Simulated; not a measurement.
# Ag2, PBE: a self-consistent calculation at fixed positions

Program: an electronic-structure code (development build), plane waves with its own PAW datasets. The cell is a known structure type with other elements put in, at an estimated volume. It was generated, and needn't be a real material.

## Input

Lengths are in Å, energies in eV and positions fractional. Keys for the starting density, mixing and convergence are left out.

```yaml
crystal:
  lattice:
    - [1.563718, 2.708434, 0.0]
    - [-1.563718, 2.708434, 0.0]
    - [0.0, 0.0, 5.047341]
  atoms:
    - { symbol: Ag, position: [0.33333, 0.33334, 0.25] }
    - { symbol: Ag, position: [0.66666, 0.66667, 0.75] }
kpoints:
  mp_grid: { grid: [7, 7, 4], shift: [0.0, 0.0, 0.0] }
magnetization:
  spin_polarized: false
scf:
  occupations: { method: gaussian, width: 0.1083 }
  lower_state_search: "off"
hamiltonian:
  pseudopotentials: { kind: paw }
  xc: pbe
basis:
  ecutwfc: 420
```

## Result

- Free energy: -15180.8625 eV per cell, -7590.4313 eV per atom (its zero depends on the PAW datasets)
- Energy extrapolated to zero smearing: -15180.8608 eV per cell
- Valence electrons: 38
- k-points at the start of the run: 24
- Spin: not polarised

Electrons near each atom are the smooth valence density's integral over a sphere (radii in Å: Ag 1.40). The spheres may overlap, only waves up to 11 Å⁻¹ are summed, and the values aren't ionic charges.

| Atom | Electrons |
|---|---|
| Ag 1 | 17.88 |
| Ag 2 | 17.88 |

Long-wave Fourier components of the smooth valence density, as its integral over the cell times exp(-iG·r), in electrons:

| h k l | d, Å | Re | Im |
|---|---|---|---|
| 0 1 0 | 2.708 | -11.6 | 0.00 |
| 1 0 0 | 2.708 | -11.6 | 0.00 |
| 1 1 0 | 2.708 | -11.6 | 0.00 |
| 0 0 2 | 2.524 | -21.8 | 0.00 |
| 0 1 1 | 2.386 | -17.9 | 0.00 |
| 0 1 -1 | 2.386 | 17.9 | 0.00 |
| 1 0 1 | 2.386 | -17.9 | 0.00 |
| 1 0 -1 | 2.386 | 17.9 | 0.00 |
| 1 1 1 | 2.386 | 17.9 | 0.00 |
| 1 1 -1 | 2.386 | -17.9 | 0.00 |
| 0 1 2 | 1.846 | 7.48 | 0.00 |
| 0 1 -2 | 1.846 | 7.48 | 0.00 |
| 1 0 2 | 1.846 | 7.48 | 0.00 |
| 1 0 -2 | 1.846 | 7.48 | 0.00 |

This state isn't known to be the ground state.
